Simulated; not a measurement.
# YPd2Si2, a composed functional: a self-consistent calculation at fixed positions

Program: an electronic-structure code (development build), plane waves with its own PAW datasets. The cell is strained, with displaced atoms. It was generated, and needn't be a real material.

## Input

Lengths are in Å, energies in eV and positions fractional. Keys for the starting density, mixing and convergence are left out.

```yaml
crystal:
  lattice:
    - [-0.010603, 4.056615, -0.002831]
    - [4.067109, -0.010603, -0.005614]
    - [2.03495, 2.026384, -4.857928]
  atoms:
    - { symbol: "Y", position: [0.97822, 0.007035, 0.021635] }
    - { symbol: Pd, position: [0.780327, 0.222194, 0.500168] }
    - { symbol: Pd, position: [0.227001, 0.752379, 0.522935] }
    - { symbol: Si, position: [0.370864, 0.393135, 0.270181] }
    - { symbol: Si, position: [0.578674, 0.597328, 0.761475] }
kpoints:
  mp_grid: { grid: [5, 5, 4], shift: [0.5, 0.5, 0.0] }
magnetization:
  spin_polarized: false
scf:
  occupations: { method: fermi_dirac }
  lower_state_search: "off"
hamiltonian:
  pseudopotentials: { kind: paw }
  xc:
    exchange: { pbe: { weight: 1.0, kappa: 0.728, mu: 0.1413 } }
    correlation: { pbe: { weight: 1.0, beta: 0.0883 } }
basis:
  ecutwfc: 420
```

## Result

- Free energy: -18848.0782 eV per cell, -3769.6156 eV per atom (its zero depends on the PAW datasets)
- Energy extrapolated to zero smearing: -18848.0395 eV per cell
- Valence electrons: 55
- k-points at the start of the run: 51
- Spin: not polarised

Electrons near each atom are the smooth valence density's integral over a sphere (radii in Å: Y 1.40, Pd 1.40, Si 1.40). The spheres may overlap, only waves up to 11 Å⁻¹ are summed, and the values aren't ionic charges.

| Atom | Electrons |
|---|---|
| Y 1 | 8.90 |
| Pd 2 | 17.80 |
| Pd 3 | 17.82 |
| Si 4 | 3.98 |
| Si 5 | 3.90 |

Long-wave Fourier components of the smooth valence density, as its integral over the cell times exp(-iG·r), in electrons:

| h k l | d, Å | Re | Im |
|---|---|---|---|
| 0 0 1 | 4.854 | -22.2 | 1.11 |
| 0 1 1 | 3.755 | -0.06 | -1.08 |
| 0 1 0 | 3.747 | 6.25 | -0.18 |
| 1 0 1 | 3.745 | 1.92 | 0.13 |
| 1 0 0 | 3.741 | 8.22 | 0.34 |
| 1 -1 0 | 2.880 | -14.9 | 3.42 |
| 1 1 1 | 2.865 | -15.7 | 0.32 |
| 0 1 2 | 2.536 | 9.60 | -1.77 |
| 1 0 2 | 2.531 | 5.52 | -0.66 |
| 0 1 -1 | 2.529 | 4.39 | 0.40 |
| 1 0 -1 | 2.528 | -0.03 | 1.09 |
| 1 -1 -1 | 2.478 | 22.1 | 0.65 |
| 1 -1 1 | 2.475 | 22.7 | -3.19 |
| 1 1 2 | 2.470 | 22.8 | -2.43 |

This state isn't known to be the ground state.
